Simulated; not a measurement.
# SrBi2O5F, r2SCAN: a self-consistent calculation at fixed positions

Program: an electronic-structure code (development build), plane waves with its own PAW datasets. The cell is a crystal's, with a point defect. It was generated, and needn't be a real material.

## Input

Lengths are in Å, energies in eV and positions fractional. Keys for the starting density, mixing and convergence are left out.

```yaml
crystal:
  lattice:
    - [2.821736, 4.861515, 0.181909]
    - [-2.581604, 4.722874, 0.159586]
    - [0.021515, 0.190024, 5.100799]
  atoms:
    - { symbol: Sr, position: [0.99143, 0.021385, 0.002129] }
    - { symbol: Bi, position: [0.326024, 0.355547, 0.468719] }
    - { symbol: Bi, position: [0.686146, 0.662974, 0.499703] }
    - { symbol: O, position: [0.565975, 0.439608, 0.28206] }
    - { symbol: F, position: [0.989945, 0.662543, 0.22807] }
    - { symbol: O, position: [0.386055, 0.98989, 0.318688] }
    - { symbol: O, position: [0.059269, 0.348247, 0.75167] }
    - { symbol: O, position: [0.368219, 0.639159, 0.705084] }
    - { symbol: O, position: [0.650206, 0.995077, 0.771191] }
kpoints:
  mp_grid: { grid: [4, 4, 4], shift: [0.0, 0.0, 0.5] }
magnetization:
  spin_polarized: false
scf:
  occupations: { method: methfessel_paxton, width: 0.0111 }
  lower_state_search: "off"
hamiltonian:
  pseudopotentials: { kind: paw }
  xc: r2scan
total_charge: -1
basis:
  ecutwfc: 500
```

## Result

- Free energy: -32015.1319 eV per cell, -3557.2369 eV per atom (its zero depends on the PAW datasets)
- Energy extrapolated to zero smearing: -32015.1319 eV per cell
- Valence electrons: 78
- k-points at the start of the run: 32
- Spin: not polarised

Electrons near each atom are the smooth valence density's integral over a sphere (radii in Å: Sr 1.40, Bi 1.40, O 0.95, F 0.96). The spheres may overlap, only waves up to 11 Å⁻¹ are summed, and the values aren't ionic charges.

| Atom | Electrons |
|---|---|
| Sr 1 | 8.23 |
| Bi 2 | 13.60 |
| Bi 3 | 13.46 |
| O 4 | 5.93 |
| F 5 | 6.87 |
| O 6 | 5.88 |
| O 7 | 5.76 |
| O 8 | 5.78 |
| O 9 | 5.65 |

Long-wave Fourier components of the smooth valence density, as its integral over the cell times exp(-iG·r), in electrons:

| h k l | d, Å | Re | Im |
|---|---|---|---|
| 0 0 1 | 5.091 | -18.6 | -2.54 |
| 1 0 0 | 4.805 | -7.10 | -1.79 |
| 1 1 0 | 4.778 | -8.77 | 2.72 |
| 0 1 0 | 4.602 | -9.66 | 3.50 |
| 1 1 1 | 3.617 | 15.0 | 1.65 |
| 1 0 1 | 3.569 | 16.2 | 3.65 |
| 0 1 1 | 3.466 | 17.7 | 1.39 |
| 1 0 -1 | 3.424 | 17.3 | 0.94 |
| 1 1 -1 | 3.364 | 10.2 | 1.75 |
| 0 1 -1 | 3.364 | 12.8 | -4.63 |
| 2 1 0 | 2.806 | 3.06 | 0.03 |
| 1 -1 0 | 2.699 | 11.0 | 2.51 |
| 1 2 0 | 2.685 | 3.66 | -1.50 |
| 0 0 2 | 2.545 | -5.97 | 4.64 |

This state isn't known to be the ground state.
